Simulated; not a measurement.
# Lu2Br2O2, r2SCAN: a self-consistent calculation at fixed positions

Program: an electronic-structure code (development build), plane waves with its own PAW datasets. The cell matches entry 2214421 of the Crystallography Open Database, at 0.983 times its volume per atom.

## Input

Lengths are in Å, energies in eV and positions fractional. Keys for the starting density, mixing and convergence are left out.

```yaml
crystal:
  lattice:
    - [3.74253681, 0.0, 0.0]
    - [0.0, 3.74253681, 0.0]
    - [0.0, 0.0, 8.30503971]
  atoms:
    - { symbol: Lu, position: [0.75, 0.75, 0.36724] }
    - { symbol: Lu, position: [0.25, 0.25, 0.63276] }
    - { symbol: Br, position: [0.25, 0.25, 0.1718] }
    - { symbol: Br, position: [0.75, 0.75, 0.8282] }
    - { symbol: O, position: [0.75, 0.25, 0.5] }
    - { symbol: O, position: [0.25, 0.75, 0.5] }
kpoints:
  mp_grid: { grid: [5, 5, 2], shift: [0.0, 0.0, 0.5] }
magnetization:
  spin_polarized: false
scf:
  occupations: { method: fermi_dirac }
  lower_state_search: "off"
hamiltonian:
  pseudopotentials: { kind: paw }
  xc: r2scan
basis:
  ecutwfc: 500
```

## Result

- Free energy: -36223.9439 eV per cell, -6037.3240 eV per atom (its zero depends on the PAW datasets)
- Energy extrapolated to zero smearing: -36223.9439 eV per cell
- Valence electrons: 76
- k-points at the start of the run: 6
- Spin: not polarised

Electrons near each atom are the smooth valence density's integral over a sphere (radii in Å: Lu 1.40, Br 1.40, O 0.95). The spheres may overlap, only waves up to 11 Å⁻¹ are summed, and the values aren't ionic charges.

| Atom | Electrons |
|---|---|
| Lu 1 | 23.06 |
| Lu 2 | 23.06 |
| Br 3 | 6.15 |
| Br 4 | 6.15 |
| O 5 | 5.86 |
| O 6 | 5.86 |

Long-wave Fourier components of the smooth valence density, as its integral over the cell times exp(-iG·r), in electrons:

| h k l | d, Å | Re | Im |
|---|---|---|---|
| 0 0 1 | 8.305 | -37.2 | 0.00 |
| 0 0 2 | 4.152 | 1.91 | 0.00 |
| 0 1 1 | 3.412 | 20.8 | 0.00 |
| 0 1 -1 | 3.412 | -20.8 | 0.00 |
| 1 0 1 | 3.412 | 20.8 | 0.00 |
| 1 0 -1 | 3.412 | -20.8 | 0.00 |
| 0 1 2 | 2.780 | -36.9 | 0.00 |
| 0 1 -2 | 2.780 | 36.9 | 0.00 |
| 1 0 2 | 2.780 | -36.9 | 0.00 |
| 1 0 -2 | 2.780 | 36.9 | 0.00 |
| 0 0 3 | 2.768 | 13.0 | 0.00 |
| 1 1 0 | 2.646 | -27.8 | 0.00 |
| 1 -1 0 | 2.646 | 27.8 | 0.00 |
| 1 1 1 | 2.522 | 10.8 | 0.00 |

This state isn't known to be the ground state.
